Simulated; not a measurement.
# PtCoF6, PBE: a self-consistent calculation at fixed positions

Program: an electronic-structure code (development build), plane waves with its own PAW datasets. The cell matches entry 1536613 of the Crystallography Open Database, at 0.992 times its volume per atom.

## Input

Lengths are in Å, energies in eV and positions fractional. Keys for the starting density, mixing and convergence are left out.

```yaml
crystal:
  lattice:
    - [4.98622, 0.0, 0.0]
    - [-2.49311, 4.318197, 0.0]
    - [0.0, -2.878794, 4.590644]
  atoms:
    - { symbol: Pt, position: [0.0, 0.0, 0.0] }
    - { symbol: Co, position: [0.5, 1.0, 0.5] }
    - { symbol: F, position: [0.236, 0.876, 0.751] }
    - { symbol: F, position: [0.875, 0.111, 0.751] }
    - { symbol: F, position: [0.64, 0.515, 0.751] }
    - { symbol: F, position: [0.764, 0.124, 0.249] }
    - { symbol: F, position: [0.125, 0.889, 0.249] }
    - { symbol: F, position: [0.36, 0.485, 0.249] }
kpoints:
  mp_grid: { grid: [5, 5, 4], shift: [0.0, 0.5, 0.5] }
magnetization:
  spin_polarized: false
scf:
  occupations: { method: fermi_dirac }
  lower_state_search: "off"
hamiltonian:
  pseudopotentials: { kind: paw }
  xc: pbe
basis:
  ecutwfc: 420
```

## Result

- Free energy: -22493.1570 eV per cell, -2811.6446 eV per atom (its zero depends on the PAW datasets)
- Energy extrapolated to zero smearing: -22493.0604 eV per cell
- Valence electrons: 77
- k-points at the start of the run: 50
- Spin: not polarised

Electrons near each atom are the smooth valence density's integral over a sphere (radii in Å: Pt 1.40, Co 1.39, F 0.96). The spheres may overlap, only waves up to 11 Å⁻¹ are summed, and the values aren't ionic charges.

| Atom | Electrons |
|---|---|
| Pt 1 | 18.13 |
| Co 2 | 16.80 |
| F 3 | 6.76 |
| F 4 | 6.76 |
| F 5 | 6.76 |
| F 6 | 6.76 |
| F 7 | 6.76 |
| F 8 | 6.76 |

Long-wave Fourier components of the smooth valence density, as its integral over the cell times exp(-iG·r), in electrons:

| h k l | d, Å | Re | Im |
|---|---|---|---|
| 0 0 1 | 4.591 | -0.35 | 0.00 |
| 1 0 0 | 4.120 | 1.07 | 0.00 |
| 1 -1 0 | 4.120 | 1.07 | 0.00 |
| 0 1 -1 | 4.120 | 1.07 | 0.00 |
| 1 0 -1 | 3.658 | 31.4 | 0.00 |
| 1 -1 1 | 3.658 | 31.4 | 0.00 |
| 0 1 0 | 3.658 | 31.4 | 0.00 |
| 0 1 -2 | 2.692 | 16.4 | 0.00 |
| 1 0 1 | 2.692 | 16.4 | 0.00 |
| 1 -1 -1 | 2.692 | 16.4 | 0.00 |
| 2 -1 0 | 2.493 | 6.79 | 0.00 |
| 1 1 -1 | 2.493 | 6.79 | 0.00 |
| 1 -2 1 | 2.493 | 6.79 | 0.00 |
| 0 1 1 | 2.322 | -4.07 | 0.00 |

This state isn't known to be the ground state.
